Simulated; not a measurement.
# Si2Co2Y, a composed functional: a self-consistent calculation at fixed positions

Program: an electronic-structure code (development build), plane waves with its own PAW datasets. The cell is a known structure type with other elements put in, at an estimated volume. It was generated, and needn't be a real material.

## Input

Lengths are in Å, energies in eV and positions fractional. Keys for the starting density, mixing and convergence are left out.

```yaml
crystal:
  lattice:
    - [0.0, 4.014569, 0.0]
    - [4.014569, 0.0, 0.0]
    - [2.007284, 2.007284, -4.842022]
  atoms:
    - { symbol: Si, position: [0.37, 0.37, 0.26] }
    - { symbol: Si, position: [0.63, 0.63, 0.74] }
    - { symbol: Co, position: [0.75, 0.25, 0.5] }
    - { symbol: Co, position: [0.25, 0.75, 0.5] }
    - { symbol: "Y", position: [0.0, 0.0, 0.0] }
kpoints:
  mp_grid: { grid: [3, 3, 3], shift: [0, 0, 0] }
magnetization:
  spin_polarized: false
scf:
  occupations: { method: fermi_dirac }
hamiltonian:
  pseudopotentials: { kind: paw }
  xc: { exchange: pbe, correlation: pbe, exx: { coeff: 0.379 } }
basis:
  ecutwfc: 420
```

## Result

The hybrid ran on the mesh above. Its free energy and density were then corrected to a 5×5×4 mesh, by adding the change that a PBE run showed between the two meshes.

- Free energy: -15375.0469 eV per cell, -3075.0094 eV per atom (its zero depends on the PAW datasets)
- Valence electrons: 53
- k-points at the start of the run: 6
- Spin: not polarised

Electrons near each atom are the smooth valence density's integral over a sphere (radii in Å: Si 1.40, Co 1.39, Y 1.40). The spheres may overlap, only waves up to 11 Å⁻¹ are summed, and the values aren't ionic charges.

| Atom | Electrons |
|---|---|
| Si 1 | 3.66 |
| Si 2 | 3.66 |
| Co 3 | 16.98 |
| Co 4 | 16.98 |
| Y 5 | 8.79 |

Long-wave Fourier components of the smooth valence density, as its integral over the cell times exp(-iG·r), in electrons:

| h k l | d, Å | Re | Im |
|---|---|---|---|
| 0 0 1 | 4.842 | -22.6 | 0.00 |
| 0 1 1 | 3.708 | 4.09 | 0.00 |
| 1 0 1 | 3.708 | 4.09 | 0.00 |
| 0 1 0 | 3.708 | 4.09 | 0.00 |
| 1 0 0 | 3.708 | 4.09 | 0.00 |
| 1 1 1 | 2.839 | -18.1 | 0.00 |
| 1 -1 0 | 2.839 | -18.1 | 0.00 |
| 0 1 2 | 2.516 | 4.94 | 0.00 |
| 1 0 2 | 2.516 | 4.94 | 0.00 |
| 0 1 -1 | 2.516 | 4.94 | 0.00 |
| 1 0 -1 | 2.516 | 4.94 | 0.00 |
| 1 1 0 | 2.449 | 26.3 | 0.00 |
| 1 1 2 | 2.449 | 26.3 | 0.00 |
| 1 -1 1 | 2.449 | 26.3 | 0.00 |

This state isn't known to be the ground state.
